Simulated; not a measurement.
# Se4Nb2Na2, PBEsol with spin-orbit coupling: a self-consistent calculation at fixed positions

Program: an electronic-structure code (development build), plane waves with its own PAW datasets. The cell matches entry 1538426 of the Crystallography Open Database, at 0.973 times its volume per atom.

## Input

Lengths are in Å, energies in eV and positions fractional. Keys for the starting density, mixing and convergence are left out.

```yaml
crystal:
  lattice:
    - [1.722155, 2.982856, 0.0]
    - [-1.722155, 2.982856, 0.0]
    - [0.0, 0.0, 15.225915]
  atoms:
    - { symbol: Se, position: [0.3333, 0.3334, 0.141] }
    - { symbol: Se, position: [0.6666, 0.6667, 0.641] }
    - { symbol: Se, position: [0.3333, 0.3334, 0.359] }
    - { symbol: Se, position: [0.6667, 0.6667, 0.859] }
    - { symbol: Nb, position: [0.0, 0.0, 0.25], spin: 1, spin_axis: [0.0, 0.0, 1.0] }
    - { symbol: Nb, position: [0.0, 0.0, 0.75], spin: 1, spin_axis: [0.0, 0.0, 1.0] }
    - { symbol: Na, position: [0.0, 0.0, 0.0] }
    - { symbol: Na, position: [0.0, 0.0, 0.5] }
kpoints:
  mp_grid: { grid: [6, 6, 2], shift: [0.0, 0.0, 0.0] }
magnetization:
  noncollinear: true
  spin_orbit: true
scf:
  occupations: { method: cold, width: 0.0171 }
hamiltonian:
  pseudopotentials: { kind: paw_fr }
  xc: pbesol
basis:
  ecutwfc: 420
```

## Result

- Free energy: -33650.4754 eV per cell, -4206.3094 eV per atom (its zero depends on the PAW datasets)
- Energy extrapolated to zero smearing: -33650.4754 eV per cell
- Valence electrons: 108
- k-points at the start of the run: 42
- Spin: spinor wavefunctions, with every site's spin moment under 0.01 μB

Electrons near each atom are the smooth valence density's integral over a sphere (radii in Å: Se 1.40, Nb 1.40, Na 1.40). The spheres may overlap, only waves up to 11 Å⁻¹ are summed, and the values aren't ionic charges.

| Atom | Electrons |
|---|---|
| Se 1 | 15.22 |
| Se 2 | 15.22 |
| Se 3 | 15.22 |
| Se 4 | 15.22 |
| Nb 5 | 11.51 |
| Nb 6 | 11.51 |
| Na 7 | 8.31 |
| Na 8 | 8.31 |

Long-wave Fourier components of the smooth valence density, as its integral over the cell times exp(-iG·r), in electrons:

| h k l | d, Å | Re | Im |
|---|---|---|---|
| 0 0 2 | 7.613 | -18.4 | 0.00 |
| 0 0 4 | 3.807 | -14.6 | 0.00 |
| 0 1 0 | 2.983 | 5.00 | 0.01 |
| 1 1 0 | 2.983 | 5.00 | 0.00 |
| 1 0 0 | 2.983 | 5.00 | 0.00 |
| 0 1 1 | 2.927 | -28.7 | 0.01 |
| 0 1 -1 | 2.927 | 28.7 | -0.01 |
| 1 1 1 | 2.927 | 28.7 | 0.00 |
| 1 1 -1 | 2.927 | -28.7 | 0.01 |
| 1 0 1 | 2.927 | -28.7 | 0.00 |
| 1 0 -1 | 2.927 | 28.7 | 0.01 |
| 0 1 2 | 2.777 | 4.67 | 0.00 |
| 0 1 -2 | 2.777 | 4.67 | 0.00 |
| 1 0 2 | 2.777 | 4.66 | 0.01 |

This state isn't known to be the ground state.
